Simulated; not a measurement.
# Sr4Mg2O6Cl2, PBE: a self-consistent calculation at fixed positions

Program: an electronic-structure code (development build), plane waves with its own PAW datasets. The cell is a slab in vacuum. It was generated, and needn't be a real material.

## Input

Lengths are in Å, energies in eV and positions fractional. Keys for the starting density, mixing and convergence are left out.

```yaml
crystal:
  lattice:
    - [15.040447, 0.0, 0.0]
    - [0.039343, -8.820838, 0.0]
    - [0.0, 0.0, 11.75125]
  atoms:
    - { symbol: Sr, position: [0.102235, 0.357275, 0.026792] }
    - { symbol: Sr, position: [0.910728, 0.05905, 0.098733] }
    - { symbol: Sr, position: [0.344255, 0.360486, 0.054576] }
    - { symbol: Sr, position: [0.675849, 0.055166, 0.096521] }
    - { symbol: Mg, position: [0.214032, 0.05969, 0.131462] }
    - { symbol: Mg, position: [0.788708, 0.380763, 0.023256] }
    - { symbol: O, position: [0.248268, 0.549892, 0.11758] }
    - { symbol: O, position: [0.244245, 0.857374, 0.017164] }
    - { symbol: O, position: [0.7768, 0.83771, 0.035883] }
    - { symbol: O, position: [0.763359, 0.536731, 0.083655] }
    - { symbol: O, position: [0.069522, 0.065958, 0.102468] }
    - { symbol: O, position: [0.919301, 0.372051, 0.037672] }
    - { symbol: Cl, position: [0.438929, 0.035044, 0.107359] }
    - { symbol: Cl, position: [0.575745, 0.365646, 0.03065] }
kpoints:
  mp_grid: { grid: [2, 2, 1], shift: [0.0, 0.5, 0.0] }
magnetization:
  spin_polarized: false
scf:
  occupations: { method: fermi_dirac }
  lower_state_search: "off"
hamiltonian:
  pseudopotentials: { kind: paw }
  xc: pbe
basis:
  ecutwfc: 420
```

## Result

- Free energy: -23580.8102 eV per cell, -1684.3436 eV per atom (its zero depends on the PAW datasets)
- Energy extrapolated to zero smearing: -23580.5273 eV per cell
- Valence electrons: 110
- k-points at the start of the run: 2
- Spin: not polarised

Electrons near each atom are the smooth valence density's integral over a sphere (radii in Å: Sr 1.40, Mg 1.40, O 0.95, Cl 1.28). The spheres may overlap, only waves up to 11 Å⁻¹ are summed, and the values aren't ionic charges.

| Atom | Electrons |
|---|---|
| Sr 1 | 7.92 |
| Sr 2 | 7.99 |
| Sr 3 | 8.01 |
| Sr 4 | 7.93 |
| Mg 5 | 8.74 |
| Mg 6 | 10.32 |
| O 7 | 5.37 |
| O 8 | 5.24 |
| O 9 | 5.32 |
| O 10 | 5.49 |
| O 11 | 5.49 |
| O 12 | 5.46 |
| Cl 13 | 6.12 |
| Cl 14 | 6.13 |

Long-wave Fourier components of the smooth valence density, as its integral over the cell times exp(-iG·r), in electrons:

| h k l | d, Å | Re | Im |
|---|---|---|---|
| 1 0 0 | 15.040 | 10.5 | 0.78 |
| 0 0 1 | 11.751 | 93.2 | -43.5 |
| 1 0 1 | 9.260 | 5.42 | -0.11 |
| 1 0 -1 | 9.260 | 13.3 | 7.10 |
| 0 1 0 | 8.821 | 5.60 | -28.7 |
| 1 1 0 | 7.624 | 2.16 | -10.2 |
| 1 -1 0 | 7.594 | 0.96 | -1.52 |
| 2 0 0 | 7.520 | -26.2 | 3.07 |
| 0 1 1 | 7.054 | -10.1 | -35.3 |
| 0 1 -1 | 7.054 | 11.0 | -14.1 |
| 1 1 1 | 6.396 | -0.88 | -9.55 |
| 1 1 -1 | 6.396 | 4.82 | -8.58 |
| 1 -1 1 | 6.378 | -0.39 | -5.35 |
| 1 -1 -1 | 6.378 | -0.84 | 2.47 |

This state isn't known to be the ground state.
